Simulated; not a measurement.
# Pb4O2F2Cl2Al, PBE: a self-consistent calculation at fixed positions

Program: an electronic-structure code (development build), plane waves with its own PAW datasets. The cell is a crystal's, with a point defect. It was generated, and needn't be a real material.

## Input

Lengths are in Å, energies in eV and positions fractional. Keys for the starting density, mixing and convergence are left out.

```yaml
crystal:
  lattice:
    - [-5.792666, -0.126117, 0.070264]
    - [-0.126117, -5.741769, 0.007096]
    - [-0.013961, 2.863106, 6.509255]
  atoms:
    - { symbol: Pb, position: [0.780599, 0.905835, 0.294911] }
    - { symbol: Pb, position: [0.232921, 0.400498, 0.289401] }
    - { symbol: Pb, position: [0.772676, 0.601491, 0.702837] }
    - { symbol: Pb, position: [0.212181, 0.093651, 0.707331] }
    - { symbol: O, position: [0.009872, 0.238633, 0.497364] }
    - { symbol: O, position: [0.002277, 0.760482, 0.504582] }
    - { symbol: F, position: [0.5127, 0.25559, 0.49867] }
    - { symbol: F, position: [0.511764, 0.752981, 0.494824] }
    - { symbol: Cl, position: [0.761102, 0.263029, 0.00961] }
    - { symbol: Cl, position: [0.223473, 0.7558, 0.994226] }
    - { symbol: Al, position: [0.515891, 0.454553, 0.931829] }
kpoints:
  mp_grid: { grid: [3, 4, 3], shift: [0.0, 0.5, 0.0] }
magnetization:
  spin_polarized: false
scf:
  occupations: { method: fermi_dirac, width: 0.0111 }
hamiltonian:
  pseudopotentials: { kind: paw }
  xc: pbe
basis:
  ecutwfc: 420
```

## Result

- Free energy: -53073.9941 eV per cell, -4824.9086 eV per atom (its zero depends on the PAW datasets)
- Energy extrapolated to zero smearing: -53073.9927 eV per cell
- Valence electrons: 99
- k-points at the start of the run: 18
- Spin: not polarised

Electrons near each atom are the smooth valence density's integral over a sphere (radii in Å: Pb 1.40, O 0.95, F 0.96, Cl 1.28, Al 1.40). The spheres may overlap, only waves up to 11 Å⁻¹ are summed, and the values aren't ionic charges.

| Atom | Electrons |
|---|---|
| Pb 1 | 11.89 |
| Pb 2 | 11.86 |
| Pb 3 | 11.97 |
| Pb 4 | 11.97 |
| O 5 | 5.59 |
| O 6 | 5.59 |
| F 7 | 6.67 |
| F 8 | 6.67 |
| Cl 9 | 6.37 |
| Cl 10 | 6.25 |
| Al 11 | 2.76 |

Long-wave Fourier components of the smooth valence density, as its integral over the cell times exp(-iG·r), in electrons:

| h k l | d, Å | Re | Im |
|---|---|---|---|
| 0 0 1 | 6.511 | -23.6 | 0.49 |
| 1 0 0 | 5.787 | 5.23 | 0.86 |
| 0 1 0 | 5.254 | -0.75 | -0.30 |
| 0 1 -1 | 5.247 | -1.48 | -0.38 |
| 1 0 1 | 4.378 | 0.11 | -0.53 |
| 1 0 -1 | 4.275 | -0.11 | -1.53 |
| 1 1 0 | 3.990 | -8.83 | 0.28 |
| 1 1 -1 | 3.947 | -14.4 | -0.28 |
| 1 -1 1 | 3.830 | 13.3 | -0.44 |
| 1 -1 0 | 3.797 | 15.2 | -1.37 |
| 0 1 1 | 3.465 | -2.56 | -0.66 |
| 0 1 -2 | 3.459 | -0.27 | -0.03 |
| 0 0 2 | 3.256 | 1.40 | 0.27 |
| 1 1 1 | 3.034 | 34.8 | 0.52 |

This state isn't known to be the ground state.
